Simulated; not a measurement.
# Sr3Li4Sb4, a composed functional: a self-consistent calculation at fixed positions

Program: an electronic-structure code (development build), plane waves with its own PAW datasets. The cell is a crystal's, with a point defect. It was generated, and needn't be a real material.

## Input

Lengths are in Å, energies in eV and positions fractional. Keys for the starting density, mixing and convergence are left out.

```yaml
crystal:
  lattice:
    - [7.91135, 0.081636, 0.010518]
    - [0.048881, 4.706613, -0.05783]
    - [0.011056, -0.101516, 8.285525]
  atoms:
    - { symbol: Sr, position: [0.999783, 0.223818, 0.288373] }
    - { symbol: Sr, position: [0.498979, 0.741634, 0.779059] }
    - { symbol: Sr, position: [0.502251, 0.260865, 0.20912] }
    - { symbol: Li, position: [0.328713, 0.753449, 0.401897] }
    - { symbol: Li, position: [0.14557, 0.262598, 0.913842] }
    - { symbol: Li, position: [0.839944, 0.72205, 0.088461] }
    - { symbol: Li, position: [0.660743, 0.285302, 0.56887] }
    - { symbol: Sb, position: [0.260464, 0.245079, 0.620812] }
    - { symbol: Sb, position: [0.24478, 0.77166, 0.084518] }
    - { symbol: Sb, position: [0.759084, 0.268656, 0.916274] }
    - { symbol: Sb, position: [0.720033, 0.774784, 0.417303] }
kpoints:
  mp_grid: { grid: [3, 4, 2], shift: [0.0, 0.5, 0.0] }
magnetization:
  spin_polarized: false
scf:
  occupations: { method: fermi_dirac }
  lower_state_search: "off"
hamiltonian:
  pseudopotentials: { kind: paw }
  xc:
    exchange: { pbe: { weight: 1.0, kappa: 0.884, mu: 0.2625 } }
    correlation: pbesol
basis:
  ecutwfc: 420
```

## Result

- Free energy: -37697.5278 eV per cell, -3427.0480 eV per atom (its zero depends on the PAW datasets)
- Energy extrapolated to zero smearing: -37697.4146 eV per cell
- Valence electrons: 102
- k-points at the start of the run: 12
- Spin: not polarised

Electrons near each atom are the smooth valence density's integral over a sphere (radii in Å: Sr 1.40, Li 1.40, Sb 1.40). The spheres may overlap, only waves up to 11 Å⁻¹ are summed, and the values aren't ionic charges.

| Atom | Electrons |
|---|---|
| Sr 1 | 8.04 |
| Sr 2 | 8.08 |
| Sr 3 | 8.09 |
| Li 4 | 2.67 |
| Li 5 | 2.69 |
| Li 6 | 2.69 |
| Li 7 | 2.72 |
| Sb 8 | 13.15 |
| Sb 9 | 13.26 |
| Sb 10 | 13.19 |
| Sb 11 | 13.23 |

Long-wave Fourier components of the smooth valence density, as its integral over the cell times exp(-iG·r), in electrons:

| h k l | d, Å | Re | Im |
|---|---|---|---|
| 0 0 1 | 8.284 | 3.55 | -6.14 |
| 1 0 0 | 7.910 | -10.5 | -0.09 |
| 1 0 1 | 5.729 | 5.37 | -8.15 |
| 1 0 -1 | 5.712 | 0.83 | 4.85 |
| 0 1 0 | 4.705 | 1.70 | -6.77 |
| 0 0 2 | 4.142 | 4.42 | 0.80 |
| 0 1 -1 | 4.135 | -12.6 | 2.69 |
| 1 1 0 | 4.081 | 1.83 | -9.84 |
| 0 1 1 | 4.048 | 8.39 | -3.45 |
| 1 -1 0 | 4.007 | 0.84 | 5.53 |
| 2 0 0 | 3.955 | -28.0 | -2.40 |
| 1 1 -1 | 3.690 | 22.5 | 2.43 |
| 1 0 2 | 3.674 | -26.6 | 7.82 |
| 1 0 -2 | 3.665 | 35.8 | 2.65 |

This state isn't known to be the ground state.
